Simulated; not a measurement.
# Ce2BiO2, r2SCAN: a self-consistent calculation at fixed positions

Program: an electronic-structure code (development build), plane waves with its own PAW datasets. The cell matches entry 2106025 of the Crystallography Open Database, at 0.997 times its volume per atom.

## Input

Lengths are in Å, energies in eV and positions fractional. Keys for the starting density, mixing and convergence are left out.

```yaml
crystal:
  lattice:
    - [-2.01488608, 2.01488608, 6.86080199]
    - [2.01488608, -2.01488608, 6.86080199]
    - [2.01488608, 2.01488608, -6.86080199]
  atoms:
    - { symbol: Ce, position: [0.344, 0.344, 0.0] }
    - { symbol: Ce, position: [0.656, 0.656, 0.0] }
    - { symbol: Bi, position: [0.0, 0.0, 0.0] }
    - { symbol: O, position: [0.25, 0.75, 0.5] }
    - { symbol: O, position: [0.75, 0.25, 0.5] }
kpoints:
  mp_grid: { grid: [5, 5, 6], shift: [0.5, 0.5, 0.0] }
magnetization:
  spin_polarized: false
scf:
  occupations: { method: fermi_dirac }
  lower_state_search: standard
hamiltonian:
  pseudopotentials: { kind: paw }
  xc: r2scan
basis:
  ecutwfc: 500
```

## Result

- Free energy: -26736.3590 eV per cell, -5347.2718 eV per atom (its zero depends on the PAW datasets)
- Energy extrapolated to zero smearing: -26736.1710 eV per cell
- Valence electrons: 51
- k-points at the start of the run: 48
- Spin: not polarised

Electrons near each atom are the smooth valence density's integral over a sphere (radii in Å: Ce 1.40, Bi 1.40, O 0.95). The spheres may overlap, only waves up to 11 Å⁻¹ are summed, and the values aren't ionic charges.

| Atom | Electrons |
|---|---|
| Ce 1 | 9.26 |
| Ce 2 | 9.26 |
| Bi 3 | 12.97 |
| O 4 | 5.71 |
| O 5 | 5.71 |

Long-wave Fourier components of the smooth valence density, as its integral over the cell times exp(-iG·r), in electrons:

| h k l | d, Å | Re | Im |
|---|---|---|---|
| 1 1 -1 | 6.861 | -5.67 | 0.00 |
| 0 1 0 | 3.866 | 2.92 | 0.00 |
| 0 1 -1 | 3.866 | 2.92 | 0.00 |
| 1 0 0 | 3.866 | 2.92 | 0.00 |
| 1 0 -1 | 3.866 | 2.92 | 0.00 |
| 2 2 -2 | 3.430 | 11.0 | 0.00 |
| 1 2 -1 | 3.024 | 17.0 | 0.00 |
| 1 2 -2 | 3.024 | 17.0 | 0.00 |
| 2 1 -2 | 3.024 | 17.0 | 0.00 |
| 2 1 -1 | 3.024 | 17.0 | 0.00 |
| 0 0 1 | 2.849 | 6.95 | 0.00 |
| 1 -1 0 | 2.849 | 6.95 | 0.00 |
| 0 2 -1 | 2.631 | 12.3 | 0.00 |
| 1 1 0 | 2.631 | 12.3 | 0.00 |

This state isn't known to be the ground state.
